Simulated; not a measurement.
# Br3ZrCa, RPBE: a self-consistent calculation at fixed positions

Program: an electronic-structure code (development build), plane waves with its own PAW datasets. The cell is a known structure type with other elements put in, then strained and with its atoms displaced. It was generated, and needn't be a real material.

## Input

Lengths are in Å, energies in eV and positions fractional. Keys for the starting density, mixing and convergence are left out.

```yaml
crystal:
  lattice:
    - [5.086692, 0.001294, 0.001844]
    - [0.001294, 5.089235, 0.000844]
    - [0.001844, 0.000844, 5.090029]
  atoms:
    - { symbol: Br, position: [0.490671, 0.502337, 0.011483] }
    - { symbol: Br, position: [0.991535, 0.52268, 0.485496] }
    - { symbol: Br, position: [0.498072, 0.993965, 0.495687] }
    - { symbol: Zr, position: [0.484094, 0.500543, 0.521574] }
    - { symbol: Ca, position: [0.009339, 0.980115, 0.024387] }
kpoints:
  mp_grid: { grid: [4, 4, 4], shift: [0.0, 0.5, 0.5] }
magnetization:
  spin_polarized: false
scf:
  occupations: { method: fermi_dirac, width: 0.0183 }
  lower_state_search: "off"
hamiltonian:
  pseudopotentials: { kind: paw }
  xc: rpbe
basis:
  ecutwfc: 420
```

## Result

- Free energy: -14383.1527 eV per cell, -2876.6305 eV per atom (its zero depends on the PAW datasets)
- Energy extrapolated to zero smearing: -14383.1488 eV per cell
- Valence electrons: 43
- k-points at the start of the run: 32
- Spin: not polarised

Electrons near each atom are the smooth valence density's integral over a sphere (radii in Å: Br 1.40, Zr 1.40, Ca 1.40). The spheres may overlap, only waves up to 11 Å⁻¹ are summed, and the values aren't ionic charges.

| Atom | Electrons |
|---|---|
| Br 1 | 6.29 |
| Br 2 | 6.29 |
| Br 3 | 6.28 |
| Zr 4 | 10.45 |
| Ca 5 | 8.26 |

Long-wave Fourier components of the smooth valence density, as its integral over the cell times exp(-iG·r), in electrons:

| h k l | d, Å | Re | Im |
|---|---|---|---|
| 0 0 1 | 5.090 | -6.65 | -0.91 |
| 0 1 0 | 5.089 | -6.66 | 1.99 |
| 1 0 0 | 5.087 | -6.62 | -1.46 |
| 0 1 1 | 3.599 | 9.69 | -1.31 |
| 1 0 1 | 3.599 | 9.59 | -1.94 |
| 1 1 0 | 3.599 | 9.66 | 1.43 |
| 0 1 -1 | 3.598 | 9.32 | 1.57 |
| 1 -1 0 | 3.597 | 9.60 | -0.77 |
| 1 0 -1 | 3.597 | 9.49 | 1.90 |
| 1 1 1 | 2.939 | 7.84 | -0.10 |
| 1 -1 1 | 2.938 | 7.43 | -0.84 |
| 1 1 -1 | 2.937 | 7.80 | -0.27 |
| 1 -1 -1 | 2.937 | 7.98 | -1.02 |
| 0 0 2 | 2.545 | 15.0 | -2.56 |

This state isn't known to be the ground state.
